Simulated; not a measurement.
# BaB2O5Cu, PBE +U: a self-consistent calculation at fixed positions

Program: an electronic-structure code (development build), plane waves with its own PAW datasets. The cell matches entry 1510883 of the Crystallography Open Database, at 0.965 times its volume per atom.

## Input

Lengths are in Å, energies in eV and positions fractional. Keys for the starting density, mixing and convergence are left out.

```yaml
crystal:
  lattice:
    - [3.20414108, 4.52828882, 0.0]
    - [3.20414108, -4.52828882, 0.0]
    - [0.41970543, 0.0, -3.90151238]
  atoms:
    - { symbol: Ba, position: [0.0, 0.0, 0.0] }
    - { symbol: B, position: [0.4879, 0.8705, 0.6] }
    - { symbol: B, position: [0.1295, 0.5121, 0.4] }
    - { symbol: O, position: [0.238, 0.762, 0.5] }
    - { symbol: O, position: [0.5411, 0.0853, 0.757] }
    - { symbol: O, position: [0.9147, 0.4589, 0.243] }
    - { symbol: O, position: [0.6666, 0.7608, 0.535] }
    - { symbol: O, position: [0.2392, 0.3334, 0.465] }
    - { symbol: Cu, position: [0.5898, 0.4102, 0.5] }
kpoints:
  mp_grid: { grid: [4, 4, 5], shift: [0.5, 0.5, 0.0] }
magnetization:
  spin_polarized: true
scf:
  occupations: { method: fermi_dirac }
hamiltonian:
  pseudopotentials: { kind: paw }
  xc: pbe
  hubbard:
    projectors: all-electron-ortho-atomic
    sites: [{ species: Cu, l: d, u_eff: 5.96 }]
basis:
  ecutwfc: 420
```

## Result

- Free energy: -15729.9957 eV per cell, -1747.7773 eV per atom (its zero depends on the PAW datasets)
- Energy extrapolated to zero smearing: -15729.9957 eV per cell
- Valence electrons: 65
- k-points at the start of the run: 26
- Spin: collinear
- Total spin moment of the cell: about 1.0 μB

Electrons near each atom are the smooth valence density's integral over a sphere (radii in Å: Ba 1.40, B 1.15, O 0.95, Cu 1.40). The spheres may overlap, only waves up to 11 Å⁻¹ are summed, and the values aren't ionic charges. The spin moments are the program's own, from other spheres that don't overlap.

| Atom | Electrons | Spin moment, μB |
|---|---|---|
| Ba 1 | 7.39 | 0.00 |
| B 2 | 5.61 | 0.00 |
| B 3 | 5.61 | 0.00 |
| O 4 | 6.02 | 0.00 |
| O 5 | 5.90 | 0.04 |
| O 6 | 5.90 | 0.04 |
| O 7 | 5.93 | 0.06 |
| O 8 | 5.93 | 0.06 |
| Cu 9 | 19.29 | 0.65 |

Eigenvalues of the Hubbard occupation matrices (spin up; spin down):

- Cu 9 3d: 0.99 0.99 0.99 1.00 1.00; 0.36 0.99 0.99 0.99 1.00

Long-wave Fourier components of the smooth valence density, as its integral over the cell times exp(-iG·r), in electrons:

| h k l | d, Å | Re | Im |
|---|---|---|---|
| 0 1 0 | 5.211 | -10.9 | -5.49 |
| 1 0 0 | 5.211 | -10.9 | 5.49 |
| 1 -1 0 | 4.528 | 3.48 | -10.2 |
| 0 0 1 | 3.901 | -28.2 | 0.00 |
| 0 1 1 | 3.263 | 17.3 | 12.2 |
| 1 0 1 | 3.263 | 17.3 | -12.2 |
| 1 1 0 | 3.186 | 6.62 | 0.00 |
| 0 1 -1 | 3.000 | 18.6 | -8.43 |
| 1 0 -1 | 3.000 | 18.6 | 8.43 |
| 1 -1 1 | 2.956 | -4.70 | 7.30 |
| 1 -1 -1 | 2.956 | -4.70 | 7.30 |
| 1 -2 0 | 2.728 | 4.39 | 13.7 |
| 2 -1 0 | 2.728 | 4.39 | 13.7 |
| 1 1 1 | 2.608 | -11.4 | 0.00 |

This state isn't known to be the ground state.
